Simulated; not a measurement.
# Cd2Cr4O8, revPBE: a self-consistent calculation at fixed positions

Program: an electronic-structure code (development build), plane waves with its own PAW datasets. The cell is a known structure type with other elements put in, at an estimated volume. It was generated, and needn't be a real material.

## Input

Lengths are in Å, energies in eV and positions fractional. Keys for the starting density, mixing and convergence are left out.

```yaml
crystal:
  lattice:
    - [0.0, 4.326149, 4.326149]
    - [4.326149, 0.0, 4.326149]
    - [4.326149, 4.326149, 0.0]
  atoms:
    - { symbol: Cd, position: [0.375, 0.375, 0.375] }
    - { symbol: Cd, position: [0.625, 0.625, 0.625] }
    - { symbol: Cr, position: [0.0, 0.0, 0.0] }
    - { symbol: Cr, position: [0.5, 0.0, 0.0] }
    - { symbol: Cr, position: [0.0, 0.0, 0.5] }
    - { symbol: Cr, position: [0.0, 0.5, 0.0] }
    - { symbol: O, position: [0.22968, 0.22968, 0.22968] }
    - { symbol: O, position: [0.18904, 0.77032, 0.77032] }
    - { symbol: O, position: [0.22968, 0.22968, 0.81096] }
    - { symbol: O, position: [0.77032, 0.18904, 0.77032] }
    - { symbol: O, position: [0.81096, 0.22968, 0.22968] }
    - { symbol: O, position: [0.77032, 0.77032, 0.77032] }
    - { symbol: O, position: [0.22968, 0.81096, 0.22968] }
    - { symbol: O, position: [0.77032, 0.77032, 0.18904] }
kpoints:
  mp_grid: { grid: [4, 4, 4], shift: [0.0, 0.0, 0.0] }
magnetization:
  spin_polarized: false
scf:
  occupations: { method: fermi_dirac }
  lower_state_search: "off"
hamiltonian:
  pseudopotentials: { kind: paw }
  xc: revpbe
basis:
  ecutwfc: 420
```

## Result

- Free energy: -34592.5314 eV per cell, -2470.8951 eV per atom (its zero depends on the PAW datasets)
- Energy extrapolated to zero smearing: -34592.0837 eV per cell
- Valence electrons: 144
- k-points at the start of the run: 8
- Spin: not polarised

Electrons near each atom are the smooth valence density's integral over a sphere (radii in Å: Cd 1.40, Cr 1.40, O 0.95). The spheres may overlap, only waves up to 11 Å⁻¹ are summed, and the values aren't ionic charges.

| Atom | Electrons |
|---|---|
| Cd 1 | 18.82 |
| Cd 2 | 18.82 |
| Cr 3 | 14.03 |
| Cr 4 | 14.03 |
| Cr 5 | 14.03 |
| Cr 6 | 14.03 |
| O 7 | 5.72 |
| O 8 | 5.72 |
| O 9 | 5.72 |
| O 10 | 5.72 |
| O 11 | 5.72 |
| O 12 | 5.72 |
| O 13 | 5.72 |
| O 14 | 5.72 |

Long-wave Fourier components of the smooth valence density, as its integral over the cell times exp(-iG·r), in electrons:

| h k l | d, Å | Re | Im |
|---|---|---|---|
| 0 0 1 | 4.995 | 7.79 | 0.00 |
| 0 1 0 | 4.995 | 7.79 | 0.00 |
| 1 0 0 | 4.995 | 7.79 | 0.00 |
| 1 1 1 | 4.995 | -7.79 | 0.00 |
| 0 1 -1 | 3.059 | 29.5 | 0.00 |
| 1 0 -1 | 3.059 | 29.5 | 0.00 |
| 1 1 2 | 3.059 | -29.5 | 0.00 |
| 1 -1 0 | 3.059 | 29.5 | 0.00 |
| 1 2 1 | 3.059 | -29.5 | 0.00 |
| 2 1 1 | 3.059 | -29.5 | 0.00 |
| 0 1 2 | 2.609 | 31.9 | 0.00 |
| 0 2 1 | 2.609 | 31.9 | 0.00 |
| 1 0 2 | 2.609 | 31.9 | 0.00 |
| 1 -1 1 | 2.609 | -31.9 | 0.00 |

This state isn't known to be the ground state.
